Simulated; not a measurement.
# Ge2Ce2H2Co2, a composed functional: a self-consistent calculation at fixed positions

Program: an electronic-structure code (development build), plane waves with its own PAW datasets. The cell is a crystal's, with a point defect. It was generated, and needn't be a real material.

## Input

Lengths are in Å, energies in eV and positions fractional. Keys for the starting density, mixing and convergence are left out.

```yaml
crystal:
  lattice:
    - [4.113313, 0.05646, -0.012264]
    - [0.05646, 4.05023, -0.030874]
    - [-0.023481, -0.059112, 7.688737]
  atoms:
    - { symbol: Ge, position: [0.255746, 0.271994, 0.680654] }
    - { symbol: Ce, position: [0.749964, 0.701979, 0.34631] }
    - { symbol: H, position: [0.253401, 0.779429, 0.497314] }
    - { symbol: H, position: [0.714055, 0.252501, 0.529802] }
    - { symbol: Ce, position: [0.207301, 0.278727, 0.220418] }
    - { symbol: Ge, position: [0.792921, 0.74805, 0.848714] }
    - { symbol: Co, position: [0.727177, 0.213635, 0.986383] }
    - { symbol: Co, position: [0.266629, 0.808817, 0.990067] }
kpoints:
  mp_grid: { grid: [5, 5, 3], shift: [0.0, 0.5, 0.5] }
magnetization:
  spin_polarized: false
scf:
  occupations: { method: cold, width: 0.0243 }
  lower_state_search: "off"
hamiltonian:
  pseudopotentials: { kind: paw }
  xc: { exchange: { b88: 0.11, slater: 0.89 }, correlation: pbe }
basis:
  ecutwfc: 420
```

## Result

- Free energy: -31229.2535 eV per cell, -3903.6567 eV per atom (its zero depends on the PAW datasets)
- Energy extrapolated to zero smearing: -31229.2531 eV per cell
- Valence electrons: 88
- k-points at the start of the run: 38
- Spin: not polarised

Electrons near each atom are the smooth valence density's integral over a sphere (radii in Å: Ge 1.40, Ce 1.40, H 0.66, Co 1.39). The spheres may overlap, only waves up to 11 Å⁻¹ are summed, and the values aren't ionic charges.

| Atom | Electrons |
|---|---|
| Ge 1 | 12.46 |
| Ce 2 | 9.56 |
| H 3 | 0.54 |
| H 4 | 0.54 |
| Ce 5 | 9.75 |
| Ge 6 | 13.25 |
| Co 7 | 16.87 |
| Co 8 | 16.82 |

Long-wave Fourier components of the smooth valence density, as its integral over the cell times exp(-iG·r), in electrons:

| h k l | d, Å | Re | Im |
|---|---|---|---|
| 0 0 1 | 7.688 | 28.6 | 6.53 |
| 1 0 0 | 4.112 | 0.78 | -0.21 |
| 0 1 0 | 4.049 | 3.53 | -0.70 |
| 0 0 2 | 3.844 | 10.3 | 9.51 |
| 1 0 -1 | 3.635 | -1.12 | 5.83 |
| 1 0 1 | 3.617 | -1.09 | 5.91 |
| 0 1 -1 | 3.605 | 9.11 | 3.93 |
| 0 1 1 | 3.560 | 9.50 | 7.45 |
| 1 1 0 | 2.926 | -3.01 | 1.23 |
| 1 -1 0 | 2.846 | 0.46 | -3.52 |
| 1 0 -2 | 2.816 | 16.3 | 3.14 |
| 0 1 -2 | 2.809 | 29.6 | 3.80 |
| 1 0 2 | 2.800 | -25.6 | 6.80 |
| 0 1 2 | 2.767 | -11.0 | 5.66 |

This state isn't known to be the ground state.
